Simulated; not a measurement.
# Pd, PBE: a self-consistent calculation at fixed positions

Program: an electronic-structure code (development build), plane waves with its own PAW datasets. The system is an isolated atom, molecule or cluster in a periodic box.

## Input

Lengths are in Å, energies in eV and positions fractional. Keys for the starting density, mixing and convergence are left out.

```yaml
crystal:
  lattice:
    - [8.667952, 0.0, 0.0]
    - [0.0, 8.667952, 0.0]
    - [0.0, 0.0, 8.667952]
  atoms:
    - { symbol: Pd, position: [0.5, 0.5, 0.5], spin: 2.0 }
kpoints:
  mp_grid: { grid: [1, 1, 1], shift: [0.0, 0.0, 0.0] }
magnetization:
  spin_polarized: true
scf:
  occupations: { method: cold, width: 0.1886 }
hamiltonian:
  pseudopotentials: { kind: paw }
  xc: pbe
basis:
  ecutwfc: 420
```

## Result

- Free energy: -6969.1402 eV per cell, -6969.1402 eV per atom (its zero depends on the PAW datasets)
- Energy extrapolated to zero smearing: -6969.1402 eV per cell
- Valence electrons: 18
- k-points at the start of the run: 1
- Spin: collinear, with every site's spin moment under 0.01 μB

Electrons near each atom are the smooth valence density's integral over a sphere (radii in Å: Pd 1.40). The spheres may overlap, only waves up to 11 Å⁻¹ are summed, and the values aren't ionic charges.

| Atom | Electrons |
|---|---|
| Pd 1 | 16.99 |

Long-wave Fourier components of the smooth valence density, as its integral over the cell times exp(-iG·r), in electrons:

| h k l | d, Å | Re | Im |
|---|---|---|---|
| 0 0 1 | 8.668 | -17.0 | 0.00 |
| 0 1 0 | 8.668 | -17.0 | 0.00 |
| 1 0 0 | 8.668 | -17.0 | 0.00 |
| 0 1 1 | 6.129 | 16.1 | 0.00 |
| 0 1 -1 | 6.129 | 16.1 | 0.00 |
| 1 0 1 | 6.129 | 16.1 | 0.00 |
| 1 0 -1 | 6.129 | 16.1 | 0.00 |
| 1 1 0 | 6.129 | 16.1 | 0.00 |
| 1 -1 0 | 6.129 | 16.1 | 0.00 |
| 1 1 1 | 5.004 | -15.3 | 0.00 |
| 1 1 -1 | 5.004 | -15.3 | 0.00 |
| 1 -1 1 | 5.004 | -15.3 | 0.00 |
| 1 -1 -1 | 5.004 | -15.3 | 0.00 |
| 0 0 2 | 4.334 | 14.6 | 0.00 |

This state isn't known to be the ground state.
